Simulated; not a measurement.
# Si2Al2Tm, PBE: a self-consistent calculation at fixed positions

Program: an electronic-structure code (development build), plane waves with its own PAW datasets. The cell is a known structure type with other elements put in, then strained and with its atoms displaced. It was generated, and needn't be a real material.

## Input

Lengths are in Å, energies in eV and positions fractional. Keys for the starting density, mixing and convergence are left out.

```yaml
crystal:
  lattice:
    - [4.202431, 0.01032, -0.021042]
    - [-2.092278, 3.460058, 0.015909]
    - [-0.033011, 0.009759, 6.495049]
  atoms:
    - { symbol: Si, position: [0.387353, 0.711268, 0.256914] }
    - { symbol: Si, position: [0.689607, 0.369895, 0.705123] }
    - { symbol: Al, position: [0.369561, 0.617501, 0.636439] }
    - { symbol: Al, position: [0.713799, 0.345174, 0.373546] }
    - { symbol: Tm, position: [0.955795, 0.958911, 0.960609] }
kpoints:
  mp_grid: { grid: [5, 5, 3], shift: [0.5, 0.0, 0.5] }
magnetization:
  spin_polarized: false
scf:
  occupations: { method: fermi_dirac }
  lower_state_search: "off"
hamiltonian:
  pseudopotentials: { kind: paw }
  xc: pbe
basis:
  ecutwfc: 420
```

## Result

- Free energy: -15257.8357 eV per cell, -3051.5671 eV per atom (its zero depends on the PAW datasets)
- Energy extrapolated to zero smearing: -15257.6447 eV per cell
- Valence electrons: 37
- k-points at the start of the run: 38
- Spin: not polarised

Electrons near each atom are the smooth valence density's integral over a sphere (radii in Å: Si 1.40, Al 1.40, Tm 1.40). The spheres may overlap, only waves up to 11 Å⁻¹ are summed, and the values aren't ionic charges.

| Atom | Electrons |
|---|---|
| Si 1 | 3.55 |
| Si 2 | 3.95 |
| Al 3 | 2.51 |
| Al 4 | 2.49 |
| Tm 5 | 20.95 |

Long-wave Fourier components of the smooth valence density, as its integral over the cell times exp(-iG·r), in electrons:

| h k l | d, Å | Re | Im |
|---|---|---|---|
| 0 0 1 | 6.495 | 16.3 | 5.07 |
| 1 0 0 | 3.601 | 13.8 | 5.55 |
| 1 -1 0 | 3.585 | 15.2 | 0.52 |
| 0 1 0 | 3.465 | 13.8 | 4.63 |
| 0 0 2 | 3.247 | 11.8 | 7.23 |
| 1 0 -1 | 3.159 | 18.1 | -0.26 |
| 1 -1 -1 | 3.152 | 14.7 | -3.83 |
| 1 0 1 | 3.140 | 13.3 | 7.97 |
| 1 -1 1 | 3.125 | 17.5 | 4.91 |
| 0 1 1 | 3.061 | 16.1 | 7.37 |
| 0 1 -1 | 3.053 | 15.3 | 1.12 |
| 1 0 -2 | 2.420 | 13.7 | -3.21 |
| 1 -1 -2 | 2.419 | 12.7 | -6.33 |
| 1 0 2 | 2.403 | 10.4 | 9.56 |

This state isn't known to be the ground state.
